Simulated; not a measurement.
# In2N4S4C4, r2SCAN: a self-consistent calculation at fixed positions

Program: an electronic-structure code (development build), plane waves with its own PAW datasets. The cell is a known structure type with other elements put in, at an estimated volume. It was generated, and needn't be a real material.

## Input

Lengths are in Å, energies in eV and positions fractional. Keys for the starting density, mixing and convergence are left out.

```yaml
crystal:
  lattice:
    - [5.727531, 0.0, 0.0]
    - [-0.289177, 4.96995, 0.0]
    - [1.908375, 1.351778, 10.087511]
  atoms:
    - { symbol: In, position: [0.1862, 0.1712, 0.2562] }
    - { symbol: In, position: [0.8138, 0.8288, 0.7438] }
    - { symbol: "N", position: [0.775, 0.083, 0.907] }
    - { symbol: "N", position: [0.225, 0.917, 0.093] }
    - { symbol: "N", position: [0.413, 0.863, 0.348] }
    - { symbol: "N", position: [0.587, 0.137, 0.652] }
    - { symbol: S, position: [0.8602, 0.7348, 0.4042] }
    - { symbol: S, position: [0.1398, 0.2652, 0.5958] }
    - { symbol: C, position: [0.597, 0.814, 0.371] }
    - { symbol: C, position: [0.403, 0.186, 0.629] }
    - { symbol: C, position: [0.747, 0.203, 0.999] }
    - { symbol: C, position: [0.253, 0.797, 0.001] }
    - { symbol: S, position: [0.7159, 0.3773, 0.1245] }
    - { symbol: S, position: [0.2841, 0.6227, 0.8755] }
kpoints:
  mp_grid: { grid: [3, 4, 2], shift: [0.5, 0.0, 0.0] }
magnetization:
  spin_polarized: false
scf:
  occupations: { method: fermi_dirac }
  lower_state_search: "off"
hamiltonian:
  pseudopotentials: { kind: paw }
  xc: r2scan
basis:
  ecutwfc: 500
```

## Result

- Free energy: -17389.6926 eV per cell, -1242.1209 eV per atom (its zero depends on the PAW datasets)
- Energy extrapolated to zero smearing: -17389.6336 eV per cell
- Valence electrons: 86
- k-points at the start of the run: 14
- Spin: not polarised

Electrons near each atom are the smooth valence density's integral over a sphere (radii in Å: In 1.40, N 1.02, S 1.32, C 1.06). The spheres may overlap, only waves up to 11 Å⁻¹ are summed, and the values aren't ionic charges.

| Atom | Electrons |
|---|---|
| In 1 | 11.23 |
| In 2 | 11.23 |
| N 3 | 5.34 |
| N 4 | 5.34 |
| N 5 | 5.37 |
| N 6 | 5.37 |
| S 7 | 5.55 |
| S 8 | 5.55 |
| C 9 | 4.86 |
| C 10 | 4.86 |
| C 11 | 4.82 |
| C 12 | 4.82 |
| S 13 | 5.59 |
| S 14 | 5.59 |

Long-wave Fourier components of the smooth valence density, as its integral over the cell times exp(-iG·r), in electrons:

| h k l | d, Å | Re | Im |
|---|---|---|---|
| 0 0 1 | 10.088 | 2.63 | 0.00 |
| 1 0 0 | 5.610 | 0.59 | 0.00 |
| 1 0 1 | 5.362 | -12.4 | 0.00 |
| 0 0 2 | 5.044 | -10.7 | 0.00 |
| 0 1 0 | 4.926 | 20.0 | 0.00 |
| 0 1 1 | 4.678 | -6.02 | 0.00 |
| 1 0 -1 | 4.545 | 17.1 | 0.00 |
| 0 1 -1 | 4.211 | 3.95 | 0.00 |
| 1 0 2 | 4.172 | -6.03 | 0.00 |
| 1 -1 0 | 3.862 | 4.58 | 0.00 |
| 0 1 2 | 3.784 | -23.3 | 0.00 |
| 1 -1 1 | 3.642 | -17.6 | 0.00 |
| 1 1 1 | 3.613 | -3.69 | 0.00 |
| 1 -1 -1 | 3.573 | -4.30 | 0.00 |

This state isn't known to be the ground state.
